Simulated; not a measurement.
# Pd8Pr8, PBE: a self-consistent calculation at fixed positions

Program: an electronic-structure code (development build), plane waves with its own PAW datasets. The cell is a known structure type with other elements put in, at an estimated volume. It was generated, and needn't be a real material.

## Input

Lengths are in Å, energies in eV and positions fractional. Keys for the starting density, mixing and convergence are left out.

```yaml
crystal:
  lattice:
    - [5.962886, 0.0, 0.0]
    - [0.0, 11.256256, 0.0]
    - [-1.020281, 0.0, 5.906804]
  atoms:
    - { symbol: Pd, position: [0.869, 0.42, 0.422] }
    - { symbol: Pd, position: [0.131, 0.92, 0.578] }
    - { symbol: Pr, position: [0.877, 0.688, 0.369] }
    - { symbol: Pr, position: [0.123, 0.188, 0.631] }
    - { symbol: Pd, position: [0.65, 0.25, 0.659] }
    - { symbol: Pd, position: [0.35, 0.75, 0.341] }
    - { symbol: Pd, position: [0.388, 0.441, 0.856] }
    - { symbol: Pd, position: [0.612, 0.941, 0.144] }
    - { symbol: Pd, position: [0.07, 0.248, 0.091] }
    - { symbol: Pd, position: [0.93, 0.748, 0.909] }
    - { symbol: Pr, position: [0.398, 0.722, 0.858] }
    - { symbol: Pr, position: [0.602, 0.222, 0.142] }
    - { symbol: Pr, position: [0.101, 0.0, 0.053] }
    - { symbol: Pr, position: [0.899, 0.5, 0.947] }
    - { symbol: Pr, position: [0.627, 0.979, 0.622] }
    - { symbol: Pr, position: [0.373, 0.479, 0.378] }
kpoints:
  mp_grid: { grid: [3, 2, 3], shift: [0.0, 0.0, 0.0] }
magnetization:
  spin_polarized: false
scf:
  occupations: { method: methfessel_paxton, width: 0.0665 }
  lower_state_search: "off"
hamiltonian:
  pseudopotentials: { kind: paw }
  xc: pbe
basis:
  ecutwfc: 420
```

## Result

- Free energy: -111263.5117 eV per cell, -6953.9695 eV per atom (its zero depends on the PAW datasets)
- Energy extrapolated to zero smearing: -111263.5165 eV per cell
- Valence electrons: 248
- k-points at the start of the run: 10
- Spin: not polarised

Electrons near each atom are the smooth valence density's integral over a sphere (radii in Å: Pd 1.40, Pr 1.40). The spheres may overlap, only waves up to 11 Å⁻¹ are summed, and the values aren't ionic charges.

| Atom | Electrons |
|---|---|
| Pd 1 | 17.29 |
| Pd 2 | 17.29 |
| Pr 3 | 10.43 |
| Pr 4 | 10.43 |
| Pd 5 | 17.27 |
| Pd 6 | 17.27 |
| Pd 7 | 17.24 |
| Pd 8 | 17.24 |
| Pd 9 | 17.32 |
| Pd 10 | 17.32 |
| Pr 11 | 10.42 |
| Pr 12 | 10.42 |
| Pr 13 | 10.45 |
| Pr 14 | 10.45 |
| Pr 15 | 10.42 |
| Pr 16 | 10.42 |

Long-wave Fourier components of the smooth valence density, as its integral over the cell times exp(-iG·r), in electrons:

| h k l | d, Å | Re | Im |
|---|---|---|---|
| 0 0 1 | 5.907 | 4.69 | 0.00 |
| 1 0 0 | 5.876 | 7.94 | 0.00 |
| 0 2 0 | 5.628 | -16.7 | 31.6 |
| 0 1 1 | 5.230 | 7.73 | -0.54 |
| 0 1 -1 | 5.230 | -7.73 | 0.54 |
| 1 1 0 | 5.209 | 12.7 | -2.21 |
| 1 -1 0 | 5.209 | -12.7 | -2.21 |
| 1 0 -1 | 4.573 | 1.68 | 0.00 |
| 1 1 -1 | 4.237 | -1.77 | -3.51 |
| 1 -1 -1 | 4.237 | 1.77 | -3.51 |
| 0 2 1 | 4.075 | -6.64 | -8.73 |
| 0 2 -1 | 4.075 | -6.64 | -8.73 |
| 1 2 0 | 4.064 | -8.60 | -5.47 |
| 1 -2 0 | 4.064 | -8.60 | 5.47 |

This state isn't known to be the ground state.
